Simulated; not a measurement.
# Sm2Rh4Ge4, PBE +U: a self-consistent calculation at fixed positions

Program: an electronic-structure code (development build), plane waves with its own PAW datasets. The cell is a known structure type with other elements put in, at an estimated volume. It was generated, and needn't be a real material.

## Input

Lengths are in Å, energies in eV and positions fractional. Keys for the starting density, mixing and convergence are left out.

```yaml
crystal:
  lattice:
    - [0.0, 4.09690552, 0.0]
    - [8.19381104, 0.0, 0.0]
    - [2.04845276, 2.04845276, -5.106764]
  atoms:
    - { symbol: Sm, position: [0.0, 0.0, 0.0], spin: 5.0 }
    - { symbol: Sm, position: [0.0, 0.5, 0.0], spin: 5.0 }
    - { symbol: Rh, position: [0.75, 0.125, 0.5], spin: 1.0 }
    - { symbol: Rh, position: [0.75, 0.625, 0.5], spin: 1.0 }
    - { symbol: Rh, position: [0.25, 0.375, 0.5], spin: 1.0 }
    - { symbol: Rh, position: [0.25, 0.875, 0.5], spin: 1.0 }
    - { symbol: Ge, position: [0.375, 0.1875, 0.25], spin: 0.0 }
    - { symbol: Ge, position: [0.375, 0.6875, 0.25], spin: 0.0 }
    - { symbol: Ge, position: [0.625, 0.3125, 0.75], spin: 0.0 }
    - { symbol: Ge, position: [0.625, 0.8125, 0.75], spin: 0.0 }
kpoints:
  mp_grid: { grid: [5, 3, 4], shift: [0.5, 0.5, 0.5] }
magnetization:
  spin_polarized: true
scf:
  occupations: { method: methfessel_paxton, width: 0.1205 }
hamiltonian:
  pseudopotentials: { kind: paw }
  xc: pbe
  hubbard:
    projectors: all-electron-ortho-atomic
    sites: [{ species: Sm, l: f, u: 7.15, j: 0.82 }]
basis:
  ecutwfc: 420
```

## Result

- Free energy: -59286.7414 eV per cell, -5928.6741 eV per atom (its zero depends on the PAW datasets)
- Energy extrapolated to zero smearing: -59286.7432 eV per cell
- Valence electrons: 156
- k-points at the start of the run: 30
- Spin: collinear
- Total spin moment of the cell: about 10.7 μB

Electrons near each atom are the smooth valence density's integral over a sphere (radii in Å: Sm 1.40, Rh 1.40, Ge 1.40). The spheres may overlap, only waves up to 11 Å⁻¹ are summed, and the values aren't ionic charges. The spin moments are the program's own, from other spheres that don't overlap.

| Atom | Electrons | Spin moment, μB |
|---|---|---|
| Sm 1 | 13.70 | 5.16 |
| Sm 2 | 13.70 | 5.16 |
| Rh 3 | 16.54 | 0.01 |
| Rh 4 | 16.54 | 0.01 |
| Rh 5 | 16.54 | 0.01 |
| Rh 6 | 16.54 | 0.01 |
| Ge 7 | 13.52 | 0.00 |
| Ge 8 | 13.52 | 0.00 |
| Ge 9 | 13.52 | 0.00 |
| Ge 10 | 13.52 | 0.00 |

Long-wave Fourier components of the smooth valence density, as its integral over the cell times exp(-iG·r), in electrons:

| h k l | d, Å | Re | Im |
|---|---|---|---|
| 0 0 1 | 5.107 | -32.6 | 0.00 |
| 0 2 0 | 3.802 | -9.84 | 0.00 |
| 0 2 1 | 3.802 | -9.85 | 0.00 |
| 1 0 0 | 3.802 | -9.85 | 0.00 |
| 1 0 1 | 3.802 | -9.85 | 0.00 |
| 1 2 1 | 2.897 | 12.7 | 0.00 |
| 1 -2 0 | 2.897 | 12.7 | 0.00 |
| 0 2 2 | 2.618 | 39.9 | 0.00 |
| 0 2 -1 | 2.618 | 39.9 | 0.00 |
| 1 0 2 | 2.618 | 39.9 | 0.00 |
| 1 0 -1 | 2.618 | 39.9 | 0.00 |
| 0 0 2 | 2.553 | 15.7 | 0.00 |
| 1 2 0 | 2.520 | 50.2 | 0.00 |
| 1 2 2 | 2.520 | 50.2 | 0.00 |

A later search on this cell and these settings reached a state 5.7 meV per atom lower, so the state above isn't the ground state. An open f shell has many self-consistent states, and a run often ends in a higher one.
